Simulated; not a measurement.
# EuO, PBE: a self-consistent calculation at fixed positions

Program: an electronic-structure code (development build), plane waves with its own PAW datasets. The cell is a known structure type with other elements put in, then strained and with its atoms displaced. It was generated, and needn't be a real material.

## Input

Lengths are in Å, energies in eV and positions fractional. Keys for the starting density, mixing and convergence are left out.

```yaml
crystal:
  lattice:
    - [-0.034359, 2.717468, 2.676148]
    - [2.672745, 0.000765, 2.641025]
    - [2.693699, 2.703299, -0.020189]
  atoms:
    - { symbol: Eu, position: [0.965713, 0.01711, 0.98779] }
    - { symbol: O, position: [0.263911, 0.247459, 0.222641] }
kpoints:
  mp_grid: { grid: [6, 6, 6], shift: [0.5, 0.0, 0.0] }
magnetization:
  spin_polarized: false
scf:
  occupations: { method: fermi_dirac }
  lower_state_search: "off"
hamiltonian:
  pseudopotentials: { kind: paw }
  xc: pbe
basis:
  ecutwfc: 420
```

## Result

- Free energy: -9330.4246 eV per cell, -4665.2123 eV per atom (its zero depends on the PAW datasets)
- Energy extrapolated to zero smearing: -9330.0492 eV per cell
- Valence electrons: 23
- k-points at the start of the run: 108
- Spin: not polarised

Electrons near each atom are the smooth valence density's integral over a sphere (radii in Å: Eu 1.40, O 0.95). The spheres may overlap, only waves up to 11 Å⁻¹ are summed, and the values aren't ionic charges.

| Atom | Electrons |
|---|---|
| Eu 1 | 14.90 |
| O 2 | 5.67 |

Long-wave Fourier components of the smooth valence density, as its integral over the cell times exp(-iG·r), in electrons:

| h k l | d, Å | Re | Im |
|---|---|---|---|
| 1 0 0 | 3.142 | 9.42 | -2.50 |
| 0 0 1 | 3.120 | 10.8 | -3.80 |
| 1 1 1 | 3.088 | 9.32 | 6.41 |
| 0 1 0 | 3.087 | 9.97 | -5.68 |
| 1 0 1 | 2.710 | 4.20 | 2.17 |
| 0 1 1 | 2.700 | 4.61 | -1.05 |
| 1 1 0 | 2.668 | 4.44 | 1.23 |
| 1 0 -1 | 1.918 | 8.20 | 0.03 |
| 1 -1 0 | 1.917 | 8.04 | 1.46 |
| 1 1 2 | 1.908 | 7.99 | 2.17 |
| 2 1 1 | 1.907 | 7.83 | 2.16 |
| 0 1 -1 | 1.896 | 8.07 | -1.43 |
| 1 2 1 | 1.879 | 8.03 | 0.73 |
| 1 -1 -1 | 1.639 | 4.46 | 3.02 |

This state isn't known to be the ground state.
